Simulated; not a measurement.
# NH2, LC-ωPBE: a self-consistent calculation at fixed positions

Program: an electronic-structure code (development build), plane waves with its own PAW datasets. The system is an isolated atom, molecule or cluster in a periodic box.

## Input

Lengths are in Å, energies in eV and positions fractional. Keys for the starting density, mixing and convergence are left out.

```yaml
crystal:
  lattice:
    - [8.885518, 0.0, 0.0]
    - [0.0, 8.271993, 0.0]
    - [0.0, 0.0, 7.930574]
  atoms:
    - { symbol: "N", position: [0.463391401, 0.55378954, 0.482377481], spin: 1.0 }
    - { symbol: H, position: [0.440188493, 0.438149101, 0.458392993], spin: 0.0 }
    - { symbol: H, position: [0.559811507, 0.561850899, 0.541607007], spin: 0.0 }
kpoints:
  mp_grid: { grid: [1, 1, 1], shift: [0, 0, 0] }
magnetization:
  spin_polarized: true
scf:
  occupations: { method: gaussian, width: 0.0364 }
hamiltonian:
  pseudopotentials: { kind: paw }
  xc: lc_wpbe
basis:
  ecutwfc: 420
```

## Result

- Free energy: -415.0825 eV per cell, -138.3608 eV per atom (its zero depends on the PAW datasets)
- Valence electrons: 7
- k-points at the start of the run: 1
- Spin: collinear
- Total spin moment of the cell: about 1.0 μB

Electrons near each atom are the smooth valence density's integral over a sphere (radii in Å: N 1.02, H 0.66). The spheres may overlap, only waves up to 11 Å⁻¹ are summed, and the values aren't ionic charges. The spin moments are the program's own, from other spheres that don't overlap.

| Atom | Electrons | Spin moment, μB |
|---|---|---|
| N 1 | 5.05 | 0.22 |
| H 2 | 1.01 | -0.01 |
| H 3 | 1.04 | 0.00 |

Long-wave Fourier components of the smooth valence density, as its integral over the cell times exp(-iG·r), in electrons:

| h k l | d, Å | Re | Im |
|---|---|---|---|
| 1 0 0 | 8.886 | -6.39 | -1.22 |
| 0 1 0 | 8.272 | -6.15 | 1.75 |
| 0 0 1 | 7.931 | -6.48 | -0.58 |
| 1 1 0 | 6.054 | 5.87 | -0.54 |
| 1 -1 0 | 6.054 | 5.39 | 2.65 |
| 1 0 1 | 5.917 | 5.65 | 1.65 |
| 1 0 -1 | 5.917 | 6.19 | 0.59 |
| 0 1 1 | 5.725 | 5.78 | -1.11 |
| 0 1 -1 | 5.725 | 5.63 | -2.12 |
| 1 1 1 | 4.812 | -5.28 | -0.01 |
| 1 1 -1 | 4.812 | -5.61 | 1.01 |
| 1 -1 1 | 4.812 | -4.70 | -2.87 |
| 1 -1 -1 | 4.812 | -5.31 | -2.05 |
| 2 0 0 | 4.443 | 4.87 | 1.99 |

This state isn't known to be the ground state.
